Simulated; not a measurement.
# Ag4Cd4, a composed functional: a self-consistent calculation at fixed positions

Program: an electronic-structure code (development build), plane waves with its own PAW datasets. The cell is a slab in vacuum. It was generated, and needn't be a real material.

## Input

Lengths are in Å, energies in eV and positions fractional. Keys for the starting density, mixing and convergence are left out.

```yaml
crystal:
  lattice:
    - [3.394144, 0.0, 0.0]
    - [0.034452, -3.490124, 0.0]
    - [0.0, 0.0, 28.66196531]
  atoms:
    - { symbol: Ag, position: [0.005493, 0.856433, 0.29656026] }
    - { symbol: Ag, position: [0.024826, 0.014777, 0.41563123] }
    - { symbol: Ag, position: [0.972568, 0.010171, 0.5304444] }
    - { symbol: Ag, position: [0.916103, 0.006756, 0.64746788] }
    - { symbol: Cd, position: [0.561988, 0.54436, 0.3662132] }
    - { symbol: Cd, position: [0.517703, 0.496097, 0.47918183] }
    - { symbol: Cd, position: [0.368689, 0.524686, 0.58268548] }
    - { symbol: Cd, position: [0.53867, 0.437965, 0.70343974] }
kpoints:
  mp_grid: { grid: [5, 5, 1], shift: [0.0, 0.5, 0.0] }
magnetization:
  spin_polarized: false
scf:
  occupations: { method: gaussian, width: 0.0965 }
  lower_state_search: "off"
hamiltonian:
  pseudopotentials: { kind: paw }
  xc: { exchange: { b88: 0.45, slater: 0.55 }, correlation: lda }
efield:
  axis: 3
  dipole_correction: true
basis:
  ecutwfc: 420
```

## Result

- Free energy: -63046.9397 eV per cell, -7880.8675 eV per atom (its zero depends on the PAW datasets)
- Energy extrapolated to zero smearing: -63046.9274 eV per cell
- Valence electrons: 156
- k-points at the start of the run: 13
- Spin: not polarised

Electrons near each atom are the smooth valence density's integral over a sphere (radii in Å: Ag 1.40, Cd 1.40). The spheres may overlap, only waves up to 11 Å⁻¹ are summed, and the values aren't ionic charges.

| Atom | Electrons |
|---|---|
| Ag 1 | 17.89 |
| Ag 2 | 18.08 |
| Ag 3 | 18.18 |
| Ag 4 | 18.06 |
| Cd 5 | 18.79 |
| Cd 6 | 18.80 |
| Cd 7 | 18.80 |
| Cd 8 | 18.70 |

Long-wave Fourier components of the smooth valence density, as its integral over the cell times exp(-iG·r), in electrons:

| h k l | d, Å | Re | Im |
|---|---|---|---|
| 0 0 1 | 28.662 | -108 | 2.56 |
| 0 0 2 | 14.331 | 16.0 | -1.48 |
| 0 0 3 | 9.554 | 28.4 | -1.75 |
| 0 0 4 | 7.165 | -8.29 | 2.07 |
| 0 0 5 | 5.732 | -18.1 | 2.97 |
| 0 0 6 | 4.777 | 9.20 | -9.85 |
| 0 0 7 | 4.095 | 11.7 | 12.2 |
| 0 0 8 | 3.583 | -7.08 | -6.87 |
| 0 1 0 | 3.490 | -6.74 | 8.54 |
| 0 1 1 | 3.465 | 21.7 | -12.7 |
| 0 1 -1 | 3.465 | -13.4 | 5.65 |
| 1 0 0 | 3.394 | 0.82 | 6.63 |
| 0 1 2 | 3.391 | -10.9 | -4.80 |
| 0 1 -2 | 3.391 | 10.6 | -5.75 |

This state isn't known to be the ground state.
